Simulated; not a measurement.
# Ru2GdGe2, PBE: a self-consistent calculation at fixed positions

Program: an electronic-structure code (development build), plane waves with its own PAW datasets. The cell is a known structure type with other elements put in, at an estimated volume. It was generated, and needn't be a real material.

## Input

Lengths are in Å, energies in eV and positions fractional. Keys for the starting density, mixing and convergence are left out.

```yaml
crystal:
  lattice:
    - [0.0, 4.26461353, 0.0]
    - [4.26461353, 0.0, 0.0]
    - [2.13230626, 2.13230626, -5.0128964]
  atoms:
    - { symbol: Ru, position: [0.75, 0.25, 0.5], spin: 2, spin_axis: [0.28687, 0.68037, -0.67439] }
    - { symbol: Ru, position: [0.25, 0.75, 0.5], spin: 2, spin_axis: [-0.38735, 0.14399, 0.91062] }
    - { symbol: Gd, position: [0.0, 0.0, 0.0], spin: 7, spin_axis: [0.28687, 0.68037, -0.67439] }
    - { symbol: Ge, position: [0.375, 0.375, 0.25] }
    - { symbol: Ge, position: [0.625, 0.625, 0.75] }
kpoints:
  mp_grid: { grid: [5, 5, 4], shift: [0.0, 0.0, 0.5] }
magnetization:
  noncollinear: true
  spin_orbit: false
scf:
  occupations: { method: cold, width: 0.084 }
hamiltonian:
  pseudopotentials: { kind: paw }
  xc: pbe
basis:
  ecutwfc: 420
```

## Result

- Free energy: -29682.6876 eV per cell, -5936.5375 eV per atom (its zero depends on the PAW datasets)
- Energy extrapolated to zero smearing: -29682.6878 eV per cell
- Valence electrons: 78
- k-points at the start of the run: 30
- Spin: spinor wavefunctions
- Total spin moment of the cell: about (2.3, 3.9, -5.4) μB

Electrons near each atom are the smooth valence density's integral over a sphere (radii in Å: Ru 1.40, Gd 1.40, Ge 1.40). The spheres may overlap, only waves up to 11 Å⁻¹ are summed, and the values aren't ionic charges. The spin moments are the program's own, under a smooth weight round each atom that overlaps its neighbours', so an atom can show some of a neighbour's spin and they needn't add up to the total.

| Atom | Electrons | Spin moment (x, y, z), μB |
|---|---|---|
| Ru 1 | 15.31 | 0.00, 0.00, -0.01 |
| Ru 2 | 15.31 | 0.00, 0.00, -0.01 |
| Gd 3 | 15.63 | 2.17, 3.69, -5.10 |
| Ge 4 | 13.45 | 0.00, 0.00, 0.00 |
| Ge 5 | 13.45 | 0.00, 0.00, 0.00 |

Long-wave Fourier components of the smooth valence density, as its integral over the cell times exp(-iG·r), in electrons:

| h k l | d, Å | Re | Im |
|---|---|---|---|
| 0 0 1 | 5.013 | -12.3 | 0.00 |
| 0 1 0 | 3.924 | -2.98 | 0.00 |
| 0 1 1 | 3.924 | -2.98 | 0.00 |
| 1 0 0 | 3.924 | -2.98 | 0.00 |
| 1 0 1 | 3.924 | -2.98 | 0.00 |
| 1 1 1 | 3.015 | 10.4 | 0.00 |
| 1 -1 0 | 3.015 | 10.4 | 0.00 |
| 0 1 2 | 2.631 | 21.8 | 0.00 |
| 1 0 2 | 2.631 | 21.8 | 0.00 |
| 0 1 -1 | 2.631 | 21.8 | 0.00 |
| 1 0 -1 | 2.631 | 21.8 | 0.00 |
| 1 1 0 | 2.584 | 25.5 | 0.00 |
| 1 1 2 | 2.584 | 25.5 | 0.00 |
| 1 -1 1 | 2.584 | 25.5 | 0.00 |

This state isn't known to be the ground state.
